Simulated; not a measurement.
# BInSc3Ag3IS, r2SCAN: a self-consistent calculation at fixed positions

Program: an electronic-structure code (development build), plane waves with its own PAW datasets. The cell is a stack of two films. It was generated, and needn't be a real material.

## Input

Lengths are in Å, energies in eV and positions fractional. Keys for the starting density, mixing and convergence are left out.

```yaml
crystal:
  lattice:
    - [4.705512, 0.053787, 0.06111]
    - [-0.053787, -4.735005, -0.036097]
    - [0.129191, 0.076313, 10.258984]
  atoms:
    - { symbol: B, position: [0.843315, 0.792118, 0.118446] }
    - { symbol: In, position: [0.301663, 0.273157, 0.324032] }
    - { symbol: Sc, position: [0.821496, 0.791497, 0.322247] }
    - { symbol: Sc, position: [0.801362, 0.322706, 0.097012] }
    - { symbol: Sc, position: [0.299421, 0.808088, 0.105406] }
    - { symbol: Ag, position: [0.314756, 0.840937, 0.814655] }
    - { symbol: Ag, position: [0.903625, 0.20572, 0.870223] }
    - { symbol: Ag, position: [0.242176, 0.316445, 0.589565] }
    - { symbol: I, position: [0.859908, 0.805709, 0.617637] }
    - { symbol: S, position: [0.385351, 0.3516, 0.884333] }
kpoints:
  mp_grid: { grid: [4, 4, 2], shift: [0.5, 0.5, 0.5] }
magnetization:
  spin_polarized: false
scf:
  occupations: { method: methfessel_paxton, width: 0.1093 }
  lower_state_search: "off"
hamiltonian:
  pseudopotentials: { kind: paw }
  xc: r2scan
basis:
  ecutwfc: 500
```

## Result

- Free energy: -43436.3805 eV per cell, -4343.6380 eV per atom (its zero depends on the PAW datasets)
- Energy extrapolated to zero smearing: -43436.3792 eV per cell
- Valence electrons: 129
- k-points at the start of the run: 16
- Spin: not polarised

Electrons near each atom are the smooth valence density's integral over a sphere (radii in Å: B 1.15, In 1.40, Sc 1.40, Ag 1.40, I 1.40, S 1.32). The spheres may overlap, only waves up to 11 Å⁻¹ are summed, and the values aren't ionic charges.

| Atom | Electrons |
|---|---|
| B 1 | 2.93 |
| In 2 | 11.50 |
| Sc 3 | 9.52 |
| Sc 4 | 9.66 |
| Sc 5 | 9.58 |
| Ag 6 | 18.10 |
| Ag 7 | 18.21 |
| Ag 8 | 17.95 |
| I 9 | 15.11 |
| S 10 | 5.45 |

Long-wave Fourier components of the smooth valence density, as its integral over the cell times exp(-iG·r), in electrons:

| h k l | d, Å | Re | Im |
|---|---|---|---|
| 0 0 1 | 10.256 | 5.19 | 19.8 |
| 0 0 2 | 5.128 | -9.75 | 0.11 |
| 0 1 0 | 4.734 | 9.12 | -6.59 |
| 1 0 0 | 4.704 | 14.7 | -14.0 |
| 0 1 -1 | 4.322 | 5.28 | -9.80 |
| 1 0 1 | 4.317 | 7.31 | 13.2 |
| 0 1 1 | 4.274 | 6.55 | 6.24 |
| 1 0 -1 | 4.235 | -10.5 | 0.46 |
| 1 0 2 | 3.511 | 6.62 | 0.86 |
| 0 1 -2 | 3.504 | -18.9 | -20.7 |
| 0 1 2 | 3.453 | 1.78 | -2.69 |
| 1 0 -2 | 3.423 | 1.34 | 8.14 |
| 0 0 3 | 3.418 | -7.85 | 18.0 |
| 1 -1 0 | 3.375 | 10.9 | 7.70 |

This state isn't known to be the ground state.
